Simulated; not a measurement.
# Ge8N8O4, a composed functional: a self-consistent calculation at fixed positions

Program: an electronic-structure code (development build), plane waves with its own PAW datasets. The cell is disordered. It was generated, and needn't be a real material.

## Input

Lengths are in Å, energies in eV and positions fractional. Keys for the starting density, mixing and convergence are left out.

```yaml
crystal:
  lattice:
    - [6.734515, -1.267767, -0.585077]
    - [1.099916, 6.660501, 1.515284]
    - [0.800811, -0.980165, 6.247302]
  atoms:
    - { symbol: Ge, position: [0.620156, 0.03116, 0.5702] }
    - { symbol: Ge, position: [0.492956, 0.755908, 0.271092] }
    - { symbol: Ge, position: [0.314191, 0.845333, 0.843487] }
    - { symbol: Ge, position: [0.284315, 0.219225, 0.995762] }
    - { symbol: Ge, position: [0.565196, 0.346629, 0.272421] }
    - { symbol: Ge, position: [0.984933, 0.073163, 0.749176] }
    - { symbol: Ge, position: [0.882534, 0.096942, 0.194119] }
    - { symbol: Ge, position: [0.683276, 0.624551, 0.644171] }
    - { symbol: "N", position: [0.969392, 0.818893, 0.455084] }
    - { symbol: "N", position: [0.457827, 0.544123, 0.96763] }
    - { symbol: "N", position: [0.754195, 0.610715, 0.039687] }
    - { symbol: "N", position: [0.271859, 0.078296, 0.477929] }
    - { symbol: "N", position: [0.991929, 0.688139, 0.809893] }
    - { symbol: "N", position: [0.890595, 0.50613, 0.331714] }
    - { symbol: "N", position: [0.453595, 0.33806, 0.651791] }
    - { symbol: "N", position: [0.170867, 0.34842, 0.338322] }
    - { symbol: O, position: [0.002608, 0.426926, 0.034073] }
    - { symbol: O, position: [0.187891, 0.923624, 0.222866] }
    - { symbol: O, position: [0.158477, 0.631248, 0.185809] }
    - { symbol: O, position: [0.147161, 0.402167, 0.661479] }
kpoints:
  mp_grid: { grid: [3, 3, 3], shift: [0.5, 0.0, 0.0] }
magnetization:
  spin_polarized: false
scf:
  occupations: { method: gaussian, width: 0.2919 }
  lower_state_search: "off"
hamiltonian:
  pseudopotentials: { kind: paw }
  xc: { exchange: { rpw86: 0.17, slater: 0.83 }, correlation: pbe }
basis:
  ecutwfc: 420
```

## Result

- Free energy: -38767.4635 eV per cell, -1938.3732 eV per atom (its zero depends on the PAW datasets)
- Energy extrapolated to zero smearing: -38767.1748 eV per cell
- Valence electrons: 176
- k-points at the start of the run: 14
- Spin: not polarised

Electrons near each atom are the smooth valence density's integral over a sphere (radii in Å: Ge 1.40, N 1.02, O 0.95). The spheres may overlap, only waves up to 11 Å⁻¹ are summed, and the values aren't ionic charges.

| Atom | Electrons |
|---|---|
| Ge 1 | 12.57 |
| Ge 2 | 12.41 |
| Ge 3 | 12.47 |
| Ge 4 | 12.47 |
| Ge 5 | 12.53 |
| Ge 6 | 12.44 |
| Ge 7 | 12.41 |
| Ge 8 | 12.47 |
| N 9 | 4.15 |
| N 10 | 4.30 |
| N 11 | 4.18 |
| N 12 | 4.20 |
| N 13 | 4.16 |
| N 14 | 4.13 |
| N 15 | 4.23 |
| N 16 | 4.13 |
| O 17 | 5.22 |
| O 18 | 5.29 |
| O 19 | 5.19 |
| O 20 | 5.18 |

Long-wave Fourier components of the smooth valence density, as the integral over the cell of the density times exp(-iG·r), in electrons:

| h k l | d, Å | Re | Im |
|---|---|---|---|
| 0 1 0 | 6.885 | 6.19 | -2.16 |
| 1 0 0 | 6.854 | -4.70 | -6.63 |
| 0 0 1 | 6.334 | 1.21 | -7.03 |
| 1 -1 0 | 4.975 | 14.4 | 1.87 |
| 0 1 1 | 4.885 | -13.1 | 5.89 |
| 1 0 1 | 4.828 | 13.9 | -16.2 |
| 1 1 0 | 4.748 | 3.46 | -14.6 |
| 1 0 -1 | 4.494 | 6.93 | -26.8 |
| 0 1 -1 | 4.466 | -0.28 | -11.7 |
| 1 1 1 | 4.021 | 10.7 | -22.2 |
| 1 -1 -1 | 3.937 | -1.63 | -8.68 |
| 1 -1 1 | 3.889 | 3.76 | 7.96 |
| 1 1 -1 | 3.611 | 3.43 | 1.29 |
| 0 2 0 | 3.443 | 0.60 | -10.5 |

This state isn't known to be the ground state.
